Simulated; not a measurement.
# Ba4OSb2, PBE: a self-consistent calculation at fixed positions

Program: an electronic-structure code (development build), plane waves with its own PAW datasets. The cell matches entry 8104197 of the Crystallography Open Database, at 0.999 times its volume per atom.

## Input

Lengths are in Å, energies in eV and positions fractional. Keys for the starting density, mixing and convergence are left out.

```yaml
crystal:
  lattice:
    - [0.0, 5.114412, 0.0]
    - [5.114412, 0.0, 0.0]
    - [2.557206, 2.557206, -8.970215]
  atoms:
    - { symbol: Ba, position: [0.32751, 0.32751, 0.34498] }
    - { symbol: Ba, position: [0.67249, 0.67249, 0.65502] }
    - { symbol: O, position: [0.5, 0.5, 0.0] }
    - { symbol: Sb, position: [0.1368, 0.1368, 0.7264] }
    - { symbol: Sb, position: [0.8632, 0.8632, 0.2736] }
    - { symbol: Ba, position: [0.5, 0.0, 0.0] }
    - { symbol: Ba, position: [0.0, 0.5, 0.0] }
kpoints:
  mp_grid: { grid: [4, 4, 2], shift: [0.0, 0.0, 0.0] }
magnetization:
  spin_polarized: false
scf:
  occupations: { method: fermi_dirac }
  lower_state_search: "off"
hamiltonian:
  pseudopotentials: { kind: paw }
  xc: pbe
basis:
  ecutwfc: 420
```

## Result

- Free energy: -37342.5899 eV per cell, -5334.6557 eV per atom (its zero depends on the PAW datasets)
- Energy extrapolated to zero smearing: -37342.5864 eV per cell
- Valence electrons: 76
- k-points at the start of the run: 14
- Spin: not polarised

Electrons near each atom are the smooth valence density's integral over a sphere (radii in Å: Ba 1.40, O 0.95, Sb 1.40). The spheres may overlap, only waves up to 11 Å⁻¹ are summed, and the values aren't ionic charges.

| Atom | Electrons |
|---|---|
| Ba 1 | 7.35 |
| Ba 2 | 7.35 |
| O 3 | 5.63 |
| Sb 4 | 13.22 |
| Sb 5 | 13.22 |
| Ba 6 | 7.46 |
| Ba 7 | 7.46 |

Long-wave Fourier components of the smooth valence density, as its integral over the cell times exp(-iG·r), in electrons:

| h k l | d, Å | Re | Im |
|---|---|---|---|
| 0 0 1 | 8.970 | 9.36 | 0.00 |
| 0 1 0 | 4.918 | 4.49 | 0.00 |
| 0 1 1 | 4.918 | 4.49 | 0.00 |
| 1 0 0 | 4.918 | 4.49 | 0.00 |
| 1 0 1 | 4.918 | 4.49 | 0.00 |
| 0 0 2 | 4.485 | -9.50 | 0.00 |
| 0 1 2 | 3.887 | -13.6 | 0.00 |
| 0 1 -1 | 3.887 | -13.6 | 0.00 |
| 1 0 2 | 3.887 | -13.6 | 0.00 |
| 1 0 -1 | 3.887 | -13.6 | 0.00 |
| 1 1 1 | 3.616 | 25.7 | 0.00 |
| 1 -1 0 | 3.616 | 25.6 | 0.00 |
| 1 1 0 | 3.354 | -10.9 | 0.00 |
| 1 1 2 | 3.354 | -10.9 | 0.00 |

This state isn't known to be the ground state.
